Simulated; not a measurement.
# NaBr, r2SCAN: a self-consistent calculation at fixed positions

Program: an electronic-structure code (development build), plane waves with its own PAW datasets. The cell is disordered. It was generated, and needn't be a real material.

## Input

Lengths are in Å, energies in eV and positions fractional. Keys for the starting density, mixing and convergence are left out.

```yaml
crystal:
  lattice:
    - [4.294371, 0.511817, -0.151188]
    - [0.151279, 3.118423, -0.403535]
    - [0.281231, 0.850081, 4.087344]
  atoms:
    - { symbol: Na, position: [0.717249, 0.552307, 0.720362] }
    - { symbol: Br, position: [0.162338, 0.832029, 0.18282] }
kpoints:
  mp_grid: { grid: [4, 6, 4], shift: [0.0, 0.0, 0.0] }
magnetization:
  spin_polarized: false
scf:
  occupations: { method: cold, width: 0.0324 }
  lower_state_search: "off"
hamiltonian:
  pseudopotentials: { kind: paw }
  xc: r2scan
basis:
  ecutwfc: 500
```

## Result

- Free energy: -4284.0724 eV per cell, -2142.0362 eV per atom (its zero depends on the PAW datasets)
- Energy extrapolated to zero smearing: -4284.0724 eV per cell
- Valence electrons: 16
- k-points at the start of the run: 52
- Spin: not polarised

Electrons near each atom are the smooth valence density's integral over a sphere (radii in Å: Na 1.40, Br 1.40). The spheres may overlap, only waves up to 11 Å⁻¹ are summed, and the values aren't ionic charges.

| Atom | Electrons |
|---|---|
| Na 1 | 8.13 |
| Br 2 | 6.13 |

Long-wave Fourier components of the smooth valence density, as the integral over the cell of the density times exp(-iG·r), in electrons:

| h k l | d, Å | Re | Im |
|---|---|---|---|
| 1 0 0 | 4.261 | 0.98 | 3.24 |
| 0 0 1 | 4.167 | 0.54 | 3.03 |
| 0 1 0 | 3.095 | -4.87 | 4.90 |
| 1 0 1 | 3.047 | -7.82 | -4.98 |
| 1 0 -1 | 2.916 | 9.22 | 0.47 |
| 1 1 0 | 2.728 | 1.57 | -6.28 |
| 0 1 1 | 2.573 | 1.12 | -6.37 |
| 0 1 -1 | 2.404 | 2.01 | 6.58 |
| 1 1 1 | 2.384 | 6.71 | -1.04 |
| 1 -1 0 | 2.327 | 2.32 | -6.39 |
| 1 1 -1 | 2.193 | -5.01 | 2.81 |
| 2 0 0 | 2.130 | -5.57 | -3.12 |
| 0 0 2 | 2.083 | -5.72 | -2.67 |
| 1 -1 -1 | 2.058 | -4.63 | -2.56 |

This state isn't known to be the ground state.
